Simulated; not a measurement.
# Nd2ErSiS4, r2SCAN +U: a self-consistent calculation at fixed positions

Program: an electronic-structure code (development build), plane waves with its own PAW datasets. The cell is a known structure type with other elements put in, at an estimated volume. It was generated, and needn't be a real material.

## Input

Lengths are in Å, energies in eV and positions fractional. Keys for the starting density, mixing and convergence are left out.

```yaml
crystal:
  lattice:
    - [-3.41065788, 3.41065788, 4.08177968]
    - [3.41065788, -3.41065788, 4.08177968]
    - [3.41065788, 3.41065788, -4.08177968]
  atoms:
    - { symbol: Nd, position: [0.75, 0.25, 0.5] }
    - { symbol: Nd, position: [0.25, 0.75, 0.5] }
    - { symbol: Er, position: [0.5, 0.5, 0.0] }
    - { symbol: Si, position: [0.0, 0.0, 0.0] }
    - { symbol: S, position: [0.34781, 0.34781, 0.38182] }
    - { symbol: S, position: [0.65219, 0.03401, 0.0] }
    - { symbol: S, position: [0.96599, 0.96599, 0.61818] }
    - { symbol: S, position: [0.03401, 0.65219, 0.0] }
kpoints:
  mp_grid: { grid: [4, 4, 4], shift: [0.5, 0.5, 0.5] }
magnetization:
  spin_polarized: true
scf:
  occupations: { method: fermi_dirac }
hamiltonian:
  pseudopotentials: { kind: paw }
  xc: r2scan
  hubbard:
    projectors: all-electron-ortho-atomic
    sites: [{ species: Er, l: f, u_eff: 5.74 }]
basis:
  ecutwfc: 500
```

## Result

- Free energy: -31060.4255 eV per cell, -3882.5532 eV per atom (its zero depends on the PAW datasets)
- Energy extrapolated to zero smearing: -31060.3255 eV per cell
- Valence electrons: 78
- k-points at the start of the run: 32 (the crystal's symmetry wasn't imposed)
- Spin: collinear
- Total spin moment of the cell: about 10.4 μB

Electrons near each atom are the smooth valence density's integral over a sphere (radii in Å: Nd 1.40, Er 1.40, Si 1.40, S 1.32). The spheres may overlap, only waves up to 11 Å⁻¹ are summed, and the values aren't ionic charges. The spin moments are the program's own, from other spheres that don't overlap.

| Atom | Electrons | Spin moment, μB |
|---|---|---|
| Nd 1 | 11.83 | 3.40 |
| Nd 2 | 11.83 | 3.40 |
| Er 3 | 19.95 | 2.15 |
| Si 4 | 3.63 | 0.01 |
| S 5 | 5.56 | -0.02 |
| S 6 | 5.56 | -0.02 |
| S 7 | 5.56 | -0.02 |
| S 8 | 5.56 | -0.02 |

Eigenvalues of the Hubbard occupation matrices (spin up; spin down):

- Er 3 4f: 1.00 1.00 1.00 1.00 1.00 1.00 1.00; 0.00 0.00 0.99 0.99 1.00 1.00 1.00

Long-wave Fourier components of the smooth valence density, as its integral over the cell times exp(-iG·r), in electrons:

| h k l | d, Å | Re | Im |
|---|---|---|---|
| 0 1 0 | 5.234 | -12.4 | 0.00 |
| 0 1 -1 | 5.234 | -12.4 | 0.00 |
| 1 0 0 | 5.234 | -12.4 | 0.00 |
| 1 0 -1 | 5.234 | -12.4 | 0.00 |
| 0 0 1 | 4.823 | 2.61 | 0.00 |
| 1 -1 0 | 4.823 | 2.61 | 0.00 |
| 1 1 -1 | 4.082 | -5.23 | 0.00 |
| 1 -1 1 | 3.411 | 23.0 | 0.00 |
| 1 -1 -1 | 3.411 | 23.0 | -0.01 |
| 0 2 -1 | 3.116 | 29.5 | -9.17 |
| 1 1 0 | 3.116 | 29.5 | 9.17 |
| 1 1 -2 | 3.116 | 29.5 | 9.17 |
| 2 0 -1 | 3.116 | 29.5 | -9.17 |
| 0 1 1 | 2.858 | -14.8 | 5.17 |

This state isn't known to be the ground state. An open f shell has many self-consistent states, and a run often ends in a higher one.
